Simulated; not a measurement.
# F6TiAg, HSE06: a self-consistent calculation at fixed positions

Program: an electronic-structure code (development build), plane waves with its own PAW datasets. The cell is strained, with displaced atoms. It was generated, and needn't be a real material.

## Input

Lengths are in Å, energies in eV and positions fractional. Keys for the starting density, mixing and convergence are left out.

```yaml
crystal:
  lattice:
    - [5.400782, -0.293839, -0.075073]
    - [-2.833397, 4.69298, -0.04031]
    - [-0.031071, -3.081261, 4.937359]
  atoms:
    - { symbol: F, position: [0.559618, 0.400652, 0.7077] }
    - { symbol: F, position: [0.416839, 0.509395, 0.220274] }
    - { symbol: Ti, position: [0.509216, 0.00836, 0.485881] }
    - { symbol: F, position: [0.289994, 0.908906, 0.722237] }
    - { symbol: F, position: [0.705049, 0.093297, 0.258233] }
    - { symbol: F, position: [0.873924, 0.125224, 0.724013] }
    - { symbol: F, position: [0.110605, 0.85328, 0.280126] }
    - { symbol: Ag, position: [0.012802, 0.982429, 0.990224] }
kpoints:
  mp_grid: { grid: [3, 3, 2], shift: [0, 0, 0] }
magnetization:
  spin_polarized: false
scf:
  occupations: { method: fermi_dirac, width: 0.0112 }
hamiltonian:
  pseudopotentials: { kind: paw }
  xc: hse06
basis:
  ecutwfc: 420
```

## Result

The hybrid ran on the mesh above. Its free energy and density were then corrected to a 4×5×4 mesh, by adding the change that a PBE run showed between the two meshes.

- Free energy: -14943.6695 eV per cell, -1867.9587 eV per atom (its zero depends on the PAW datasets)
- Valence electrons: 73
- k-points at the start of the run: 10
- Spin: not polarised

Electrons near each atom are the smooth valence density's integral over a sphere (radii in Å: F 0.96, Ti 1.40, Ag 1.40). The spheres may overlap, only waves up to 11 Å⁻¹ are summed, and the values aren't ionic charges.

| Atom | Electrons |
|---|---|
| F 1 | 6.75 |
| F 2 | 6.67 |
| Ti 3 | 12.12 |
| F 4 | 6.77 |
| F 5 | 6.78 |
| F 6 | 6.70 |
| F 7 | 6.71 |
| Ag 8 | 17.70 |

Long-wave Fourier components of the smooth valence density, as the integral over the cell of the density times exp(-iG·r), in electrons:

| h k l | d, Å | Re | Im |
|---|---|---|---|
| 0 0 1 | 4.881 | 2.39 | 0.02 |
| 1 -1 0 | 4.599 | 5.12 | -4.97 |
| 0 1 -1 | 4.366 | -2.41 | 0.41 |
| 1 0 0 | 4.217 | 1.07 | -1.19 |
| 1 -1 1 | 3.985 | 28.1 | 0.07 |
| 1 0 -1 | 3.898 | 23.3 | -3.19 |
| 0 1 0 | 3.802 | 29.5 | -1.58 |
| 1 -1 -1 | 2.942 | 16.1 | -0.09 |
| 0 1 -2 | 2.890 | 15.1 | -2.51 |
| 1 0 1 | 2.767 | 16.4 | -0.77 |
| 1 -2 1 | 2.735 | 6.56 | 1.28 |
| 2 -1 0 | 2.693 | 2.50 | -3.41 |
| 1 1 -1 | 2.545 | 3.19 | -1.62 |
| 1 0 -2 | 2.505 | 8.29 | -5.07 |

This state isn't known to be the ground state.
